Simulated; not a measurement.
# ZnF2, a composed functional: a self-consistent calculation at fixed positions

Program: an electronic-structure code (development build), plane waves with its own PAW datasets. The cell is a known structure type with other elements put in, then strained and with its atoms displaced. It was generated, and needn't be a real material.

## Input

Lengths are in Å, energies in eV and positions fractional. Keys for the starting density, mixing and convergence are left out.

```yaml
crystal:
  lattice:
    - [-0.001746, 2.517083, 2.516296]
    - [2.517431, 0.001384, 2.513166]
    - [2.516654, 2.513176, 0.002161]
  atoms:
    - { symbol: Zn, position: [0.928781, 0.094492, 0.988557] }
    - { symbol: F, position: [0.247691, 0.21289, 0.315325] }
    - { symbol: F, position: [0.812273, 0.754416, 0.721652] }
kpoints:
  mp_grid: { grid: [4, 4, 4], shift: [0, 0, 0] }
magnetization:
  spin_polarized: false
scf:
  occupations: { method: fermi_dirac, width: 0.0281 }
hamiltonian:
  pseudopotentials: { kind: paw }
  xc: { preset: r2scan0, exx: 0.298 }
basis:
  ecutwfc: 500
```

## Result

The hybrid ran on the mesh above. Its free energy and density were then corrected to a 6×6×6 mesh, by adding the change that an r2SCAN run showed between the two meshes.

- Free energy: -4943.8966 eV per cell, -1647.9655 eV per atom (its zero depends on the PAW datasets)
- Valence electrons: 26
- k-points at the start of the run: 36
- Spin: not polarised

Electrons near each atom are the smooth valence density's integral over a sphere (radii in Å: Zn 1.40, F 0.96). The spheres may overlap, only waves up to 11 Å⁻¹ are summed, and the values aren't ionic charges.

| Atom | Electrons |
|---|---|
| Zn 1 | 11.38 |
| F 2 | 6.81 |
| F 3 | 6.82 |

Long-wave Fourier components of the smooth valence density, as its integral over the cell times exp(-iG·r), in electrons:

| h k l | d, Å | Re | Im |
|---|---|---|---|
| 1 0 0 | 2.908 | 9.60 | 3.16 |
| 1 1 1 | 2.905 | 7.82 | -0.53 |
| 0 1 0 | 2.903 | 8.24 | -4.47 |
| 0 0 1 | 2.902 | 5.10 | 0.96 |
| 0 1 1 | 2.518 | -3.20 | -3.70 |
| 1 0 1 | 2.514 | -2.81 | 6.80 |
| 1 1 0 | 2.514 | -1.82 | -0.31 |
| 1 -1 0 | 1.780 | 9.67 | 3.18 |
| 2 1 1 | 1.780 | 11.8 | -0.38 |
| 1 0 -1 | 1.779 | 11.7 | 1.76 |
| 1 2 1 | 1.779 | 11.5 | -4.39 |
| 1 1 2 | 1.778 | 12.4 | -2.12 |
| 0 1 -1 | 1.776 | 10.9 | -2.32 |
| 1 -1 -1 | 1.519 | 0.97 | 4.56 |

This state isn't known to be the ground state.
